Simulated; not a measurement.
# N2Si2C2, a composed functional: a self-consistent calculation at fixed positions

Program: an electronic-structure code (development build), plane waves with its own PAW datasets. The cell is strained, with displaced atoms. It was generated, and needn't be a real material.

## Input

Lengths are in Å, energies in eV and positions fractional. Keys for the starting density, mixing and convergence are left out.

```yaml
crystal:
  lattice:
    - [-2.247792, 0.040754, 2.226107]
    - [2.2107, -0.013202, 2.189015]
    - [-0.053955, 4.321006, 0.027552]
  atoms:
    - { symbol: "N", position: [0.982877, 0.498904, 0.249333] }
    - { symbol: "N", position: [0.491366, 0.996562, 0.746906] }
    - { symbol: Si, position: [0.99814, 0.989231, 0.989819] }
    - { symbol: Si, position: [0.494817, 0.501433, 0.505558] }
    - { symbol: C, position: [0.993668, 0.509266, 0.760818] }
    - { symbol: C, position: [0.501113, 0.993471, 0.249109] }
kpoints:
  mp_grid: { grid: [4, 4, 3], shift: [0, 0, 0] }
magnetization:
  spin_polarized: false
scf:
  occupations: { method: fermi_dirac }
hamiltonian:
  pseudopotentials: { kind: paw }
  xc:
    exchange: pbe
    correlation: pbe
    exx: { coeff: 0.137, omega: 0.216 }
basis:
  ecutwfc: 420
```

## Result

The hybrid ran on the mesh above. Its free energy and density were then corrected to a 6×6×4 mesh, by adding the change that a PBE run showed between the two meshes.

- Free energy: -2529.2124 eV per cell, -421.5354 eV per atom (its zero depends on the PAW datasets)
- Valence electrons: 26
- k-points at the start of the run: 26
- Spin: not polarised

Electrons near each atom are the smooth valence density's integral over a sphere (radii in Å: N 1.02, Si 1.40, C 1.06). The spheres may overlap, only waves up to 11 Å⁻¹ are summed, and the values aren't ionic charges.

| Atom | Electrons |
|---|---|
| N 1 | 5.06 |
| N 2 | 5.15 |
| Si 3 | 6.01 |
| Si 4 | 5.87 |
| C 5 | 4.26 |
| C 6 | 4.14 |

Long-wave Fourier components of the smooth valence density, as its integral over the cell times exp(-iG·r), in electrons:

| h k l | d, Å | Re | Im |
|---|---|---|---|
| 0 0 1 | 4.320 | 0.17 | 0.23 |
| 1 0 0 | 3.163 | 0.01 | 0.27 |
| 0 1 0 | 3.111 | 0.00 | 0.41 |
| 1 0 1 | 2.584 | 1.96 | -1.67 |
| 0 1 -1 | 2.534 | 1.18 | -1.77 |
| 1 0 -1 | 2.521 | 1.01 | 1.78 |
| 0 1 1 | 2.514 | 0.88 | 1.88 |
| 1 -1 0 | 2.228 | -7.58 | -0.43 |
| 1 1 0 | 2.207 | -7.54 | -0.44 |
| 0 0 2 | 2.160 | -7.44 | 0.13 |
| 1 -1 1 | 2.001 | 0.01 | -0.08 |
| 1 1 1 | 1.975 | -0.22 | 0.01 |
| 1 -1 -1 | 1.961 | -0.11 | 0.00 |
| 1 1 -1 | 1.956 | 0.10 | 0.10 |

This state isn't known to be the ground state.
